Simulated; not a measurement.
# B2Co3Ta, PBE0: a self-consistent calculation at fixed positions

Program: an electronic-structure code (development build), plane waves with its own PAW datasets. The cell is a known structure type with other elements put in, then strained and with its atoms displaced. It was generated, and needn't be a real material.

## Input

Lengths are in Å, energies in eV and positions fractional. Keys for the starting density, mixing and convergence are left out.

```yaml
crystal:
  lattice:
    - [2.448019, 4.153787, 0.082627]
    - [-2.473085, 4.168259, 0.040763]
    - [0.02626, 0.044686, 3.088034]
  atoms:
    - { symbol: B, position: [0.366028, 0.354819, 0.006475] }
    - { symbol: B, position: [0.685685, 0.706923, 0.06329] }
    - { symbol: Co, position: [0.476136, 0.480365, 0.515923] }
    - { symbol: Co, position: [0.468689, 0.976494, 0.518929] }
    - { symbol: Co, position: [0.978545, 0.507536, 0.488926] }
    - { symbol: Ta, position: [0.011985, 0.893598, 0.999309] }
kpoints:
  mp_grid: { grid: [3, 3, 4], shift: [0, 0, 0] }
magnetization:
  spin_polarized: false
scf:
  occupations: { method: fermi_dirac }
hamiltonian:
  pseudopotentials: { kind: paw }
  xc: pbe0
basis:
  ecutwfc: 420
```

## Result

The hybrid ran on the mesh above. Its free energy and density were then corrected to a 4×4×6 mesh, by adding the change that a PBE run showed between the two meshes.

- Free energy: -25613.6078 eV per cell, -4268.9346 eV per atom (its zero depends on the PAW datasets)
- Valence electrons: 70
- k-points at the start of the run: 19
- Spin: not polarised

Electrons near each atom are the smooth valence density's integral over a sphere (radii in Å: B 1.15, Co 1.39, Ta 1.40). The spheres may overlap, only waves up to 11 Å⁻¹ are summed, and the values aren't ionic charges.

| Atom | Electrons |
|---|---|
| B 1 | 3.36 |
| B 2 | 3.39 |
| Co 3 | 17.80 |
| Co 4 | 17.51 |
| Co 5 | 17.66 |
| Ta 6 | 11.24 |

Long-wave Fourier components of the smooth valence density, as its integral over the cell times exp(-iG·r), in electrons:

| h k l | d, Å | Re | Im |
|---|---|---|---|
| 0 1 0 | 4.247 | -9.35 | 7.03 |
| 1 0 0 | 4.223 | -7.45 | -3.38 |
| 1 1 0 | 4.160 | -8.70 | 3.48 |
| 0 0 1 | 3.087 | -29.0 | 1.28 |
| 1 0 1 | 2.528 | 16.1 | -0.96 |
| 1 1 1 | 2.514 | 14.2 | 6.00 |
| 0 1 1 | 2.497 | 14.7 | 3.56 |
| 0 1 -1 | 2.497 | 14.1 | 1.27 |
| 1 -1 0 | 2.460 | -5.65 | -5.62 |
| 1 0 -1 | 2.458 | 13.9 | 5.11 |
| 1 1 -1 | 2.445 | 14.1 | 3.82 |
| 1 2 0 | 2.422 | -6.11 | -5.65 |
| 2 1 0 | 2.409 | -5.80 | 0.04 |
| 0 2 0 | 2.123 | 29.6 | 8.52 |

This state isn't known to be the ground state.
